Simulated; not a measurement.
# Sc2Tm6Fe, PBE: a self-consistent calculation at fixed positions

Program: an electronic-structure code (development build), plane waves with its own PAW datasets. The cell is a known structure type with other elements put in, at an estimated volume. It was generated, and needn't be a real material.

## Input

Lengths are in Å, energies in eV and positions fractional. Keys for the starting density, mixing and convergence are left out.

```yaml
crystal:
  lattice:
    - [7.870159, 0.0, 0.0]
    - [-3.935079, 6.815762, 0.0]
    - [0.0, 0.0, 4.048747]
  atoms:
    - { symbol: Sc, position: [0.3333, 0.6667, 0.0] }
    - { symbol: Sc, position: [0.6667, 0.3333, 0.0] }
    - { symbol: Tm, position: [0.242, 0.0, 0.0] }
    - { symbol: Tm, position: [0.758, 0.758, 0.0] }
    - { symbol: Tm, position: [0.0, 0.242, 0.0] }
    - { symbol: Tm, position: [0.597, 0.0, 0.5] }
    - { symbol: Tm, position: [0.403, 0.403, 0.5] }
    - { symbol: Tm, position: [0.0, 0.597, 0.5] }
    - { symbol: Fe, position: [0.0, 0.0, 0.5] }
kpoints:
  mp_grid: { grid: [3, 3, 5], shift: [0.0, 0.0, 0.5] }
magnetization:
  spin_polarized: false
scf:
  occupations: { method: fermi_dirac }
  lower_state_search: "off"
hamiltonian:
  pseudopotentials: { kind: paw }
  xc: pbe
basis:
  ecutwfc: 420
```

## Result

- Free energy: -86218.1939 eV per cell, -9579.7993 eV per atom (its zero depends on the PAW datasets)
- Energy extrapolated to zero smearing: -86217.1912 eV per cell
- Valence electrons: 176
- k-points at the start of the run: 12
- Spin: not polarised

Electrons near each atom are the smooth valence density's integral over a sphere (radii in Å: Sc 1.40, Tm 1.40, Fe 1.40). The spheres may overlap, only waves up to 11 Å⁻¹ are summed, and the values aren't ionic charges.

| Atom | Electrons |
|---|---|
| Sc 1 | 9.72 |
| Sc 2 | 9.72 |
| Tm 3 | 21.04 |
| Tm 4 | 21.04 |
| Tm 5 | 21.04 |
| Tm 6 | 20.92 |
| Tm 7 | 20.92 |
| Tm 8 | 20.92 |
| Fe 9 | 15.66 |

Long-wave Fourier components of the smooth valence density, as its integral over the cell times exp(-iG·r), in electrons:

| h k l | d, Å | Re | Im |
|---|---|---|---|
| 0 1 0 | 6.816 | 15.0 | 0.00 |
| 1 0 0 | 6.816 | 15.0 | 0.00 |
| 1 -1 0 | 6.816 | 15.0 | 0.00 |
| 0 0 1 | 4.049 | 2.47 | 0.00 |
| 1 1 0 | 3.935 | -10.9 | 3.37 |
| 1 -2 0 | 3.935 | -10.9 | 3.37 |
| 2 -1 0 | 3.935 | -10.9 | -3.37 |
| 0 1 1 | 3.481 | 10.2 | 0.00 |
| 0 1 -1 | 3.481 | 10.2 | 0.00 |
| 1 0 1 | 3.481 | 10.2 | 0.00 |
| 1 0 -1 | 3.481 | 10.2 | 0.00 |
| 1 -1 1 | 3.481 | 10.2 | 0.00 |
| 1 -1 -1 | 3.481 | 10.2 | 0.00 |
| 0 2 0 | 3.408 | 17.2 | 0.00 |

This state isn't known to be the ground state.
